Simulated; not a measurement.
# Cs4Zn4As6, LDA: a self-consistent calculation at fixed positions

Program: an electronic-structure code (development build), plane waves with its own PAW datasets. The cell is a known structure type with other elements put in, at an estimated volume. It was generated, and needn't be a real material.

## Input

Lengths are in Å, energies in eV and positions fractional. Keys for the starting density, mixing and convergence are left out.

```yaml
crystal:
  lattice:
    - [0.0, 4.551524, 0.0]
    - [8.629521, -2.275762, 0.0]
    - [-1.100099, 2.275762, -10.260943]
  atoms:
    - { symbol: Cs, position: [0.26694, 0.86979, 0.33591] }
    - { symbol: Cs, position: [0.73306, 0.13021, 0.66409] }
    - { symbol: Cs, position: [0.39248, 0.73675, 0.95179] }
    - { symbol: Cs, position: [0.60752, 0.26325, 0.04821] }
    - { symbol: Zn, position: [0.03802, 0.76172, 0.68568] }
    - { symbol: Zn, position: [0.96198, 0.23828, 0.31432] }
    - { symbol: Zn, position: [0.4113, 0.4737, 0.6511] }
    - { symbol: Zn, position: [0.5887, 0.5263, 0.3489] }
    - { symbol: As, position: [0.07517, 0.02567, 0.87533] }
    - { symbol: As, position: [0.92483, 0.97433, 0.12467] }
    - { symbol: As, position: [0.15194, 0.50662, 0.20274] }
    - { symbol: As, position: [0.84806, 0.49338, 0.79726] }
    - { symbol: As, position: [0.3892, 0.23654, 0.45814] }
    - { symbol: As, position: [0.6108, 0.76346, 0.54186] }
kpoints:
  mp_grid: { grid: [4, 2, 2], shift: [0.5, 0.0, 0.5] }
magnetization:
  spin_polarized: false
scf:
  occupations: { method: methfessel_paxton, width: 0.0852 }
  lower_state_search: "off"
hamiltonian:
  pseudopotentials: { kind: paw }
  xc: lda
basis:
  ecutwfc: 420
```

## Result

- Free energy: -63646.8668 eV per cell, -4546.2048 eV per atom (its zero depends on the PAW datasets)
- Energy extrapolated to zero smearing: -63646.8671 eV per cell
- Valence electrons: 174
- k-points at the start of the run: 8
- Spin: not polarised

Electrons near each atom are the smooth valence density's integral over a sphere (radii in Å: Cs 1.40, Zn 1.40, As 1.40). The spheres may overlap, only waves up to 11 Å⁻¹ are summed, and the values aren't ionic charges.

| Atom | Electrons |
|---|---|
| Cs 1 | 6.74 |
| Cs 2 | 6.74 |
| Cs 3 | 6.72 |
| Cs 4 | 6.72 |
| Zn 5 | 11.04 |
| Zn 6 | 11.04 |
| Zn 7 | 11.01 |
| Zn 8 | 11.01 |
| As 9 | 13.83 |
| As 10 | 13.83 |
| As 11 | 13.89 |
| As 12 | 13.89 |
| As 13 | 13.92 |
| As 14 | 13.92 |

Long-wave Fourier components of the smooth valence density, as its integral over the cell times exp(-iG·r), in electrons:

| h k l | d, Å | Re | Im |
|---|---|---|---|
| 0 0 1 | 10.261 | -14.4 | 0.00 |
| 0 1 0 | 8.580 | -9.56 | 0.00 |
| 0 1 -1 | 6.957 | 30.5 | 0.00 |
| 0 1 1 | 6.262 | -0.65 | 0.00 |
| 0 0 2 | 5.130 | -15.9 | 0.00 |
| 0 1 -2 | 4.626 | 8.52 | 0.00 |
| 1 0 0 | 4.326 | 10.4 | 0.00 |
| 1 -1 1 | 4.326 | 10.4 | 0.00 |
| 0 2 0 | 4.290 | 11.7 | 0.00 |
| 1 0 1 | 4.278 | 23.3 | 0.00 |
| 1 -1 0 | 4.278 | 23.3 | 0.00 |
| 0 1 2 | 4.210 | 38.8 | 0.00 |
| 0 2 -1 | 4.117 | 30.4 | 0.00 |
| 0 2 1 | 3.816 | 35.8 | 0.00 |

This state isn't known to be the ground state.
